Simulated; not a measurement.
# O6Si2Gd2S, r2SCAN: a self-consistent calculation at fixed positions

Program: an electronic-structure code (development build), plane waves with its own PAW datasets. The cell is a crystal's, with a point defect. It was generated, and needn't be a real material.

## Input

Lengths are in Å, energies in eV and positions fractional. Keys for the starting density, mixing and convergence are left out.

```yaml
crystal:
  lattice:
    - [2.172816, 3.827703, -0.176879]
    - [-2.174068, 3.828426, -0.144547]
    - [-0.067502, -0.387438, 9.477642]
  atoms:
    - { symbol: O, position: [0.143411, 0.152132, 0.248815] }
    - { symbol: O, position: [0.856742, 0.304255, 0.749673] }
    - { symbol: O, position: [0.697069, 0.145638, 0.251266] }
    - { symbol: O, position: [0.849006, 0.8581, 0.749228] }
    - { symbol: O, position: [0.136706, 0.716557, 0.249223] }
    - { symbol: O, position: [0.297206, 0.855359, 0.752906] }
    - { symbol: Si, position: [0.32446, 0.342069, 0.248667] }
    - { symbol: Si, position: [0.664369, 0.678659, 0.750291] }
    - { symbol: Gd, position: [0.004777, 0.999998, 0.999819] }
    - { symbol: Gd, position: [0.996825, 0.988518, 0.502152] }
    - { symbol: S, position: [0.760641, 0.470129, 0.255219] }
kpoints:
  mp_grid: { grid: [5, 5, 2], shift: [0.0, 0.5, 0.5] }
magnetization:
  spin_polarized: false
scf:
  occupations: { method: fermi_dirac }
  lower_state_search: standard
hamiltonian:
  pseudopotentials: { kind: paw }
  xc: r2scan
basis:
  ecutwfc: 500
```

## Result

- Free energy: -24258.5321 eV per cell, -2205.3211 eV per atom (its zero depends on the PAW datasets)
- Energy extrapolated to zero smearing: -24258.3957 eV per cell
- Valence electrons: 86
- k-points at the start of the run: 25
- Spin: not polarised

Electrons near each atom are the smooth valence density's integral over a sphere (radii in Å: O 0.95, Si 1.40, Gd 1.40, S 1.32). The spheres may overlap, only waves up to 11 Å⁻¹ are summed, and the values aren't ionic charges.

| Atom | Electrons |
|---|---|
| O 1 | 6.32 |
| O 2 | 6.00 |
| O 3 | 6.29 |
| O 4 | 6.04 |
| O 5 | 6.08 |
| O 6 | 6.03 |
| Si 7 | 10.06 |
| Si 8 | 9.99 |
| Gd 9 | 15.77 |
| Gd 10 | 15.76 |
| S 11 | 7.23 |

Long-wave Fourier components of the smooth valence density, as its integral over the cell times exp(-iG·r), in electrons:

| h k l | d, Å | Re | Im |
|---|---|---|---|
| 0 0 1 | 9.452 | -0.05 | -4.93 |
| 0 0 2 | 4.726 | -13.3 | -0.04 |
| 1 1 0 | 3.818 | 32.2 | -2.60 |
| 0 1 0 | 3.780 | 29.1 | 0.44 |
| 1 0 0 | 3.776 | 32.7 | 3.33 |
| 1 1 -1 | 3.647 | -6.27 | -1.13 |
| 1 0 -1 | 3.573 | 5.64 | -0.71 |
| 0 1 -1 | 3.544 | 9.33 | -4.12 |
| 0 1 1 | 3.476 | -8.79 | 2.49 |
| 1 0 1 | 3.443 | -5.45 | -1.14 |
| 1 1 1 | 3.443 | 6.06 | -1.88 |
| 0 0 3 | 3.151 | -0.01 | 2.17 |
| 1 1 -2 | 3.098 | 14.4 | 3.52 |
| 1 0 -2 | 3.030 | 13.9 | -2.43 |

This state isn't known to be the ground state.
